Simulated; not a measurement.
# Cs2Cu6S4, BLYP: a self-consistent calculation at fixed positions

Program: an electronic-structure code (development build), plane waves with its own PAW datasets. The cell is a known structure type with other elements put in, at an estimated volume. It was generated, and needn't be a real material.

## Input

Lengths are in Å, energies in eV and positions fractional. Keys for the starting density, mixing and convergence are left out.

```yaml
crystal:
  lattice:
    - [0.0, 3.927855, 0.0]
    - [7.381797, -1.963928, 0.0]
    - [3.153756, 0.0, -7.716507]
  atoms:
    - { symbol: Cs, position: [0.1354, 0.2708, 0.9574] }
    - { symbol: Cs, position: [0.8646, 0.7292, 0.0426] }
    - { symbol: Cu, position: [0.5942, 0.1884, 0.3623] }
    - { symbol: Cu, position: [0.4058, 0.8116, 0.6377] }
    - { symbol: Cu, position: [0.689, 0.378, 0.5705] }
    - { symbol: Cu, position: [0.311, 0.622, 0.4295] }
    - { symbol: Cu, position: [0.0609, 0.1218, 0.5968] }
    - { symbol: Cu, position: [0.9391, 0.8782, 0.4032] }
    - { symbol: S, position: [0.477, 0.954, 0.2485] }
    - { symbol: S, position: [0.523, 0.046, 0.7515] }
    - { symbol: S, position: [0.1921, 0.3842, 0.3247] }
    - { symbol: S, position: [0.8079, 0.6158, 0.6753] }
kpoints:
  mp_grid: { grid: [5, 3, 3], shift: [0.0, 0.5, 0.5] }
magnetization:
  spin_polarized: false
scf:
  occupations: { method: methfessel_paxton, width: 0.1635 }
  lower_state_search: "off"
hamiltonian:
  pseudopotentials: { kind: paw }
  xc: blyp
basis:
  ecutwfc: 420
```

## Result

- Free energy: -54814.9760 eV per cell, -4567.9147 eV per atom (its zero depends on the PAW datasets)
- Energy extrapolated to zero smearing: -54814.9760 eV per cell
- Valence electrons: 156
- k-points at the start of the run: 23
- Spin: not polarised

Electrons near each atom are the smooth valence density's integral over a sphere (radii in Å: Cs 1.40, Cu 1.40, S 1.32). The spheres may overlap, only waves up to 11 Å⁻¹ are summed, and the values aren't ionic charges.

| Atom | Electrons |
|---|---|
| Cs 1 | 6.76 |
| Cs 2 | 6.76 |
| Cu 3 | 18.70 |
| Cu 4 | 18.70 |
| Cu 5 | 18.71 |
| Cu 6 | 18.71 |
| Cu 7 | 18.77 |
| Cu 8 | 18.77 |
| S 9 | 5.53 |
| S 10 | 5.53 |
| S 11 | 5.47 |
| S 12 | 5.47 |

Long-wave Fourier components of the smooth valence density, as the integral over the cell of the density times exp(-iG·r), in electrons:

| h k l | d, Å | Re | Im |
|---|---|---|---|
| 0 0 1 | 7.716 | -76.5 | 0.00 |
| 0 1 0 | 6.833 | 13.9 | 0.00 |
| 0 1 1 | 6.474 | -4.71 | 0.00 |
| 0 1 -1 | 4.362 | -4.28 | 0.00 |
| 0 1 2 | 4.086 | -13.5 | 0.00 |
| 0 0 2 | 3.858 | 22.0 | 0.00 |
| 1 0 0 | 3.775 | -7.66 | 0.00 |
| 1 -1 0 | 3.775 | -7.66 | 0.00 |
| 0 2 1 | 3.682 | 1.56 | 0.00 |
| 1 0 1 | 3.540 | 9.91 | 0.00 |
| 1 -1 -1 | 3.540 | 9.91 | 0.00 |
| 0 2 0 | 3.417 | -20.6 | 0.00 |
| 1 0 -1 | 3.259 | 4.13 | 0.00 |
| 1 -1 1 | 3.259 | 4.13 | 0.00 |

This state isn't known to be the ground state.
